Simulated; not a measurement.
# Hg8Cl4O4, PBE: a self-consistent calculation at fixed positions

Program: an electronic-structure code (development build), plane waves with its own PAW datasets. The cell is a known structure type with other elements put in, at an estimated volume. It was generated, and needn't be a real material.

## Input

Lengths are in Å, energies in eV and positions fractional. Keys for the starting density, mixing and convergence are left out.

```yaml
crystal:
  lattice:
    - [0.0, 6.551019, 0.0]
    - [8.259389, -3.27551, 0.0]
    - [1.265508, 0.0, -6.15961]
  atoms:
    - { symbol: Hg, position: [0.76004, 0.85326, 0.77805] }
    - { symbol: Hg, position: [0.90678, 0.14674, 0.72195] }
    - { symbol: Hg, position: [0.23996, 0.14674, 0.22195] }
    - { symbol: Hg, position: [0.09322, 0.85326, 0.27805] }
    - { symbol: Hg, position: [0.34078, 0.4898, 0.78933] }
    - { symbol: Hg, position: [0.85098, 0.5102, 0.71067] }
    - { symbol: Hg, position: [0.65922, 0.5102, 0.21067] }
    - { symbol: Hg, position: [0.14902, 0.4898, 0.28933] }
    - { symbol: Cl, position: [0.4464, 0.22788, 0.67677] }
    - { symbol: Cl, position: [0.21852, 0.77212, 0.82323] }
    - { symbol: Cl, position: [0.5536, 0.77212, 0.32323] }
    - { symbol: Cl, position: [0.78148, 0.22788, 0.17677] }
    - { symbol: O, position: [0.6605, 0.6056, 0.8411] }
    - { symbol: O, position: [0.0549, 0.3944, 0.6589] }
    - { symbol: O, position: [0.3395, 0.3944, 0.1589] }
    - { symbol: O, position: [0.9451, 0.6056, 0.3411] }
kpoints:
  mp_grid: { grid: [3, 3, 3], shift: [0.0, 0.0, 0.5] }
magnetization:
  spin_polarized: false
scf:
  occupations: { method: fermi_dirac, width: 0.071 }
  lower_state_search: "off"
hamiltonian:
  pseudopotentials: { kind: paw }
  xc: pbe
basis:
  ecutwfc: 420
```

## Result

- Free energy: -117089.0750 eV per cell, -7318.0672 eV per atom (its zero depends on the PAW datasets)
- Energy extrapolated to zero smearing: -117089.0750 eV per cell
- Valence electrons: 212
- k-points at the start of the run: 10
- Spin: not polarised

Electrons near each atom are the smooth valence density's integral over a sphere (radii in Å: Hg 1.40, Cl 1.28, O 0.95). The spheres may overlap, only waves up to 11 Å⁻¹ are summed, and the values aren't ionic charges.

| Atom | Electrons |
|---|---|
| Hg 1 | 18.79 |
| Hg 2 | 18.79 |
| Hg 3 | 18.79 |
| Hg 4 | 18.79 |
| Hg 5 | 18.81 |
| Hg 6 | 18.81 |
| Hg 7 | 18.81 |
| Hg 8 | 18.81 |
| Cl 9 | 6.15 |
| Cl 10 | 6.15 |
| Cl 11 | 6.15 |
| Cl 12 | 6.15 |
| O 13 | 5.77 |
| O 14 | 5.77 |
| O 15 | 5.77 |
| O 16 | 5.77 |

Long-wave Fourier components of the smooth valence density, as its integral over the cell times exp(-iG·r), in electrons:

| h k l | d, Å | Re | Im |
|---|---|---|---|
| 0 1 0 | 8.090 | -43.5 | 0.00 |
| 1 0 0 | 6.072 | 28.8 | 0.00 |
| 1 -1 0 | 6.072 | 28.8 | 0.00 |
| 1 0 1 | 4.497 | -55.7 | 0.00 |
| 1 -1 -1 | 4.497 | 55.7 | 0.00 |
| 1 0 -1 | 4.170 | 22.8 | 0.00 |
| 1 -1 1 | 4.170 | -22.8 | 0.00 |
| 1 1 0 | 4.164 | -4.38 | 0.00 |
| 1 -2 0 | 4.164 | -4.38 | 0.00 |
| 0 2 0 | 4.045 | 30.3 | 0.00 |
| 1 1 1 | 3.729 | 0.35 | 0.00 |
| 1 -2 -1 | 3.729 | -0.35 | 0.00 |
| 2 -1 0 | 3.276 | -19.6 | 0.00 |
| 1 -2 1 | 3.225 | -16.6 | 0.00 |

This state isn't known to be the ground state.
